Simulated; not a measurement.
# MgF, PBE: a self-consistent calculation at fixed positions

Program: an electronic-structure code (development build), plane waves with its own PAW datasets. The cell is a known structure type with other elements put in, then strained and with its atoms displaced. It was generated, and needn't be a real material.

## Input

Lengths are in Å, energies in eV and positions fractional. Keys for the starting density, mixing and convergence are left out.

```yaml
crystal:
  lattice:
    - [0.002516, 2.180846, 2.17255]
    - [2.174851, 0.00043, 2.174636]
    - [2.169048, 2.177129, 0.006233]
  atoms:
    - { symbol: Mg, position: [0.967574, 0.037626, 0.957033] }
    - { symbol: F, position: [0.556193, 0.478239, 0.576826] }
kpoints:
  mp_grid: { grid: [7, 7, 7], shift: [0.5, 0.0, 0.5] }
magnetization:
  spin_polarized: false
scf:
  occupations: { method: fermi_dirac }
  lower_state_search: "off"
hamiltonian:
  pseudopotentials: { kind: paw }
  xc: pbe
basis:
  ecutwfc: 420
```

## Result

- Free energy: -2731.7745 eV per cell, -1365.8872 eV per atom (its zero depends on the PAW datasets)
- Energy extrapolated to zero smearing: -2731.7662 eV per cell
- Valence electrons: 17
- k-points at the start of the run: 172
- Spin: not polarised

Electrons near each atom are the smooth valence density's integral over a sphere (radii in Å: Mg 1.40, F 0.96). The spheres may overlap, only waves up to 11 Å⁻¹ are summed, and the values aren't ionic charges.

| Atom | Electrons |
|---|---|
| Mg 1 | 10.01 |
| F 2 | 6.83 |

Long-wave Fourier components of the smooth valence density, as its integral over the cell times exp(-iG·r), in electrons:

| h k l | d, Å | Re | Im |
|---|---|---|---|
| 1 1 1 | 2.513 | 2.62 | 4.69 |
| 0 1 0 | 2.512 | 1.51 | -2.21 |
| 1 0 0 | 2.509 | 1.82 | 3.02 |
| 0 0 1 | 2.503 | 1.97 | 4.01 |
| 1 0 1 | 2.179 | 8.25 | -0.48 |
| 0 1 1 | 2.171 | 10.1 | -1.27 |
| 1 1 0 | 2.171 | 10.3 | -1.13 |
| 2 1 1 | 1.539 | 5.62 | -0.43 |
| 1 -1 0 | 1.539 | 6.70 | 0.67 |
| 1 2 1 | 1.538 | 7.08 | -1.49 |
| 1 1 2 | 1.537 | 5.14 | -0.31 |
| 0 1 -1 | 1.536 | 6.36 | -0.64 |
| 1 0 -1 | 1.532 | 7.44 | 0.05 |
| 2 0 1 | 1.314 | 2.31 | 4.35 |

This state isn't known to be the ground state.
